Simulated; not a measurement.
# S4Cr2Cu2, PBE: a self-consistent calculation at fixed positions

Program: an electronic-structure code (development build), plane waves with its own PAW datasets. The cell is strained, with displaced atoms. It was generated, and needn't be a real material.

## Input

Lengths are in Å, energies in eV and positions fractional. Keys for the starting density, mixing and convergence are left out.

```yaml
crystal:
  lattice:
    - [5.324928, 3.02594, -0.02629]
    - [-1.750705, 2.983901, -0.018798]
    - [1.768228, 0.965649, 6.272611]
  atoms:
    - { symbol: S, position: [0.236196, 0.504535, 0.752629] }
    - { symbol: S, position: [0.741227, 0.903674, 0.776545] }
    - { symbol: Cr, position: [0.131483, 0.061666, 0.619324] }
    - { symbol: Cr, position: [0.615469, 0.551088, 0.552918] }
    - { symbol: S, position: [0.371387, 0.426529, 0.313025] }
    - { symbol: S, position: [0.850259, 0.052165, 0.388332] }
    - { symbol: Cu, position: [0.994878, 0.029758, 0.040796] }
    - { symbol: Cu, position: [0.522973, 0.43579, 0.025828] }
kpoints:
  mp_grid: { grid: [3, 5, 3], shift: [0.5, 0.5, 0.0] }
magnetization:
  spin_polarized: false
scf:
  occupations: { method: fermi_dirac }
  lower_state_search: "off"
hamiltonian:
  pseudopotentials: { kind: paw }
  xc: pbe
basis:
  ecutwfc: 420
```

## Result

- Free energy: -23613.0872 eV per cell, -2951.6359 eV per atom (its zero depends on the PAW datasets)
- Energy extrapolated to zero smearing: -23612.9670 eV per cell
- Valence electrons: 90
- k-points at the start of the run: 23
- Spin: not polarised

Electrons near each atom are the smooth valence density's integral over a sphere (radii in Å: S 1.32, Cr 1.40, Cu 1.40). The spheres may overlap, only waves up to 11 Å⁻¹ are summed, and the values aren't ionic charges.

| Atom | Electrons |
|---|---|
| S 1 | 5.85 |
| S 2 | 5.54 |
| Cr 3 | 13.95 |
| Cr 4 | 13.72 |
| S 5 | 5.83 |
| S 6 | 5.53 |
| Cu 7 | 18.40 |
| Cu 8 | 18.99 |

Long-wave Fourier components of the smooth valence density, as the integral over the cell of the density times exp(-iG·r), in electrons:

| h k l | d, Å | Re | Im |
|---|---|---|---|
| 0 0 1 | 6.281 | 8.71 | 7.28 |
| 1 0 0 | 5.839 | -1.05 | 2.59 |
| 1 0 1 | 5.114 | 4.84 | 3.42 |
| 1 0 -1 | 3.750 | -1.62 | -0.81 |
| 0 1 0 | 3.459 | 0.31 | -10.1 |
| 1 0 2 | 3.197 | -8.63 | 4.61 |
| 0 0 2 | 3.140 | 28.1 | -21.9 |
| 0 1 -1 | 3.044 | 5.46 | -8.82 |
| 2 0 1 | 3.018 | 41.4 | -1.14 |
| 0 1 1 | 3.016 | -1.20 | -5.48 |
| 1 -1 0 | 2.989 | 47.9 | -3.87 |
| 1 1 0 | 2.963 | 37.2 | -6.88 |
| 2 0 0 | 2.920 | 22.6 | -17.3 |
| 1 -1 1 | 2.889 | 11.5 | 1.52 |

This state isn't known to be the ground state. Spin polarisation was switched off, and a magnetic state may lie much lower.
